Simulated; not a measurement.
# Ag2Ce2O4, revPBE: a self-consistent calculation at fixed positions

Program: an electronic-structure code (development build), plane waves with its own PAW datasets. The cell is a known structure type with other elements put in, then strained and with its atoms displaced. It was generated, and needn't be a real material.

## Input

Lengths are in Å, energies in eV and positions fractional. Keys for the starting density, mixing and convergence are left out.

```yaml
crystal:
  lattice:
    - [1.768944, 2.982062, 0.059037]
    - [-1.709114, 2.947519, 0.007687]
    - [0.196734, 0.14759, 13.062383]
  atoms:
    - { symbol: Ag, position: [0.323665, 0.31214, 0.260479] }
    - { symbol: Ag, position: [0.699092, 0.612555, 0.755923] }
    - { symbol: Ce, position: [0.995404, 0.961321, 0.004891] }
    - { symbol: Ce, position: [0.968441, 0.028569, 0.515807] }
    - { symbol: O, position: [0.300111, 0.349479, 0.086643] }
    - { symbol: O, position: [0.641784, 0.663011, 0.57808] }
    - { symbol: O, position: [0.321669, 0.328185, 0.42393] }
    - { symbol: O, position: [0.606844, 0.651159, 0.912137] }
kpoints:
  mp_grid: { grid: [6, 6, 2], shift: [0.0, 0.0, 0.5] }
magnetization:
  spin_polarized: false
scf:
  occupations: { method: gaussian, width: 0.1273 }
  lower_state_search: "off"
hamiltonian:
  pseudopotentials: { kind: paw }
  xc: revpbe
basis:
  ecutwfc: 420
```

## Result

- Free energy: -30638.0421 eV per cell, -3829.7553 eV per atom (its zero depends on the PAW datasets)
- Energy extrapolated to zero smearing: -30638.0081 eV per cell
- Valence electrons: 86
- k-points at the start of the run: 36
- Spin: not polarised

Electrons near each atom are the smooth valence density's integral over a sphere (radii in Å: Ag 1.40, Ce 1.40, O 0.95). The spheres may overlap, only waves up to 11 Å⁻¹ are summed, and the values aren't ionic charges.

| Atom | Electrons |
|---|---|
| Ag 1 | 17.94 |
| Ag 2 | 18.01 |
| Ce 3 | 9.67 |
| Ce 4 | 9.80 |
| O 5 | 5.73 |
| O 6 | 5.82 |
| O 7 | 5.69 |
| O 8 | 5.72 |

Long-wave Fourier components of the smooth valence density, as its integral over the cell times exp(-iG·r), in electrons:

| h k l | d, Å | Re | Im |
|---|---|---|---|
| 0 0 1 | 13.056 | -0.86 | 0.90 |
| 0 0 2 | 6.528 | -3.84 | 1.09 |
| 0 0 3 | 4.352 | -0.43 | 1.24 |
| 0 0 4 | 3.264 | 27.7 | -8.14 |
| 1 0 0 | 3.025 | -10.2 | -0.31 |
| 0 1 0 | 2.974 | -15.1 | -3.27 |
| 1 0 1 | 2.971 | -30.0 | 0.03 |
| 1 1 0 | 2.964 | -11.1 | -2.32 |
| 1 0 -1 | 2.923 | 30.3 | -0.76 |
| 0 1 -1 | 2.908 | 26.0 | 7.49 |
| 1 1 1 | 2.904 | 29.9 | 5.35 |
| 0 1 1 | 2.890 | -27.1 | -1.51 |
| 1 1 -1 | 2.877 | -26.8 | -5.57 |
| 1 0 2 | 2.784 | 12.9 | -4.02 |

This state isn't known to be the ground state.
